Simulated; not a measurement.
# Pb2Cs2Br6, r2SCAN: a self-consistent calculation at fixed positions

Program: an electronic-structure code (development build), plane waves with its own PAW datasets. The cell is strained, with displaced atoms. It was generated, and needn't be a real material.

## Input

Lengths are in Å, energies in eV and positions fractional. Keys for the starting density, mixing and convergence are left out.

```yaml
crystal:
  lattice:
    - [11.450535, 0.087368, 0.114668]
    - [0.043684, 5.674986, 0.132177]
    - [0.057334, 0.132177, 5.713948]
  atoms:
    - { symbol: Pb, position: [0.254642, 0.486657, 0.44834] }
    - { symbol: Pb, position: [0.713364, 0.513875, 0.516958] }
    - { symbol: Cs, position: [0.010429, 0.984822, 0.976012] }
    - { symbol: Cs, position: [0.496435, 0.042508, 0.998524] }
    - { symbol: Br, position: [0.020033, 0.472829, 0.495885] }
    - { symbol: Br, position: [0.530897, 0.491757, 0.556737] }
    - { symbol: Br, position: [0.256359, 0.066826, 0.509461] }
    - { symbol: Br, position: [0.764855, 0.969723, 0.487071] }
    - { symbol: Br, position: [0.243507, 0.538006, 0.011078] }
    - { symbol: Br, position: [0.739063, 0.538331, 0.966343] }
kpoints:
  mp_grid: { grid: [2, 3, 3], shift: [0.0, 0.5, 0.5] }
magnetization:
  spin_polarized: false
scf:
  occupations: { method: methfessel_paxton, width: 0.2873 }
  lower_state_search: "off"
hamiltonian:
  pseudopotentials: { kind: paw }
  xc: r2scan
basis:
  ecutwfc: 500
```

## Result

- Free energy: -51979.8455 eV per cell, -5197.9846 eV per atom (its zero depends on the PAW datasets)
- Energy extrapolated to zero smearing: -51979.8455 eV per cell
- Valence electrons: 88
- k-points at the start of the run: 10
- Spin: not polarised

Electrons near each atom are the smooth valence density's integral over a sphere (radii in Å: Pb 1.40, Cs 1.40, Br 1.40). The spheres may overlap, only waves up to 11 Å⁻¹ are summed, and the values aren't ionic charges.

| Atom | Electrons |
|---|---|
| Pb 1 | 12.19 |
| Pb 2 | 12.48 |
| Cs 3 | 6.67 |
| Cs 4 | 6.67 |
| Br 5 | 6.12 |
| Br 6 | 6.62 |
| Br 7 | 6.27 |
| Br 8 | 6.15 |
| Br 9 | 6.21 |
| Br 10 | 6.18 |

Long-wave Fourier components of the smooth valence density, as its integral over the cell times exp(-iG·r), in electrons:

| h k l | d, Å | Re | Im |
|---|---|---|---|
| 1 0 0 | 11.448 | -3.03 | -0.56 |
| 2 0 0 | 5.724 | -20.7 | -8.04 |
| 0 0 1 | 5.708 | -20.4 | 1.05 |
| 0 1 0 | 5.670 | -21.6 | -0.79 |
| 1 0 1 | 5.149 | -3.76 | -2.55 |
| 1 1 0 | 5.111 | -1.63 | 1.22 |
| 1 0 -1 | 5.069 | 7.30 | 0.32 |
| 1 -1 0 | 5.052 | 8.20 | -1.61 |
| 0 1 1 | 4.119 | 19.3 | 3.79 |
| 2 0 1 | 4.082 | 20.4 | 7.44 |
| 2 1 0 | 4.058 | 19.7 | 5.16 |
| 2 0 -1 | 4.003 | 17.3 | 0.02 |
| 2 -1 0 | 3.999 | 18.6 | 10.6 |
| 0 1 -1 | 3.933 | 19.2 | 2.35 |

This state isn't known to be the ground state.
